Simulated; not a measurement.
# Ce3C, PBE: a self-consistent calculation at fixed positions

Program: an electronic-structure code (development build), plane waves with its own PAW datasets. The cell is a known structure type with other elements put in, then strained and with its atoms displaced. It was generated, and needn't be a real material.

## Input

Lengths are in Å, energies in eV and positions fractional. Keys for the starting density, mixing and convergence are left out.

```yaml
crystal:
  lattice:
    - [5.441526, 0.032422, -0.053035]
    - [0.032422, 5.282625, 0.167748]
    - [-0.053035, 0.167748, 5.073767]
  atoms:
    - { symbol: Ce, position: [0.00279, 0.505213, 0.542079] }
    - { symbol: Ce, position: [0.4922, 0.976945, 0.527367] }
    - { symbol: Ce, position: [0.461591, 0.448635, 0.002575] }
    - { symbol: C, position: [0.901152, 0.034285, 0.965545] }
kpoints:
  mp_grid: { grid: [4, 4, 4], shift: [0.0, 0.0, 0.5] }
magnetization:
  spin_polarized: false
scf:
  occupations: { method: fermi_dirac }
  lower_state_search: "off"
hamiltonian:
  pseudopotentials: { kind: paw }
  xc: pbe
basis:
  ecutwfc: 420
```

## Result

- Free energy: -19971.8513 eV per cell, -4992.9628 eV per atom (its zero depends on the PAW datasets)
- Energy extrapolated to zero smearing: -19971.4171 eV per cell
- Valence electrons: 40
- k-points at the start of the run: 32
- Spin: not polarised

Electrons near each atom are the smooth valence density's integral over a sphere (radii in Å: Ce 1.40, C 1.06). The spheres may overlap, only waves up to 11 Å⁻¹ are summed, and the values aren't ionic charges.

| Atom | Electrons |
|---|---|
| Ce 1 | 9.28 |
| Ce 2 | 9.29 |
| Ce 3 | 9.32 |
| C 4 | 3.04 |

Long-wave Fourier components of the smooth valence density, as its integral over the cell times exp(-iG·r), in electrons:

| h k l | d, Å | Re | Im |
|---|---|---|---|
| 1 0 0 | 5.440 | -5.59 | -0.62 |
| 0 1 0 | 5.274 | -4.76 | -1.96 |
| 0 0 1 | 5.065 | -4.51 | 4.23 |
| 1 1 0 | 3.812 | -4.37 | 3.71 |
| 0 1 1 | 3.778 | -3.24 | -3.59 |
| 1 -1 0 | 3.762 | -4.13 | 2.18 |
| 1 0 -1 | 3.746 | -3.21 | -0.56 |
| 1 0 1 | 3.669 | -3.61 | 1.69 |
| 0 1 -1 | 3.540 | -2.62 | -3.45 |
| 1 -1 -1 | 3.112 | 16.2 | 2.75 |
| 1 1 1 | 3.094 | 15.3 | 2.49 |
| 1 1 -1 | 2.999 | 14.7 | 5.48 |
| 1 -1 1 | 2.936 | 13.8 | -0.85 |
| 2 0 0 | 2.720 | 11.6 | 3.93 |

This state isn't known to be the ground state.
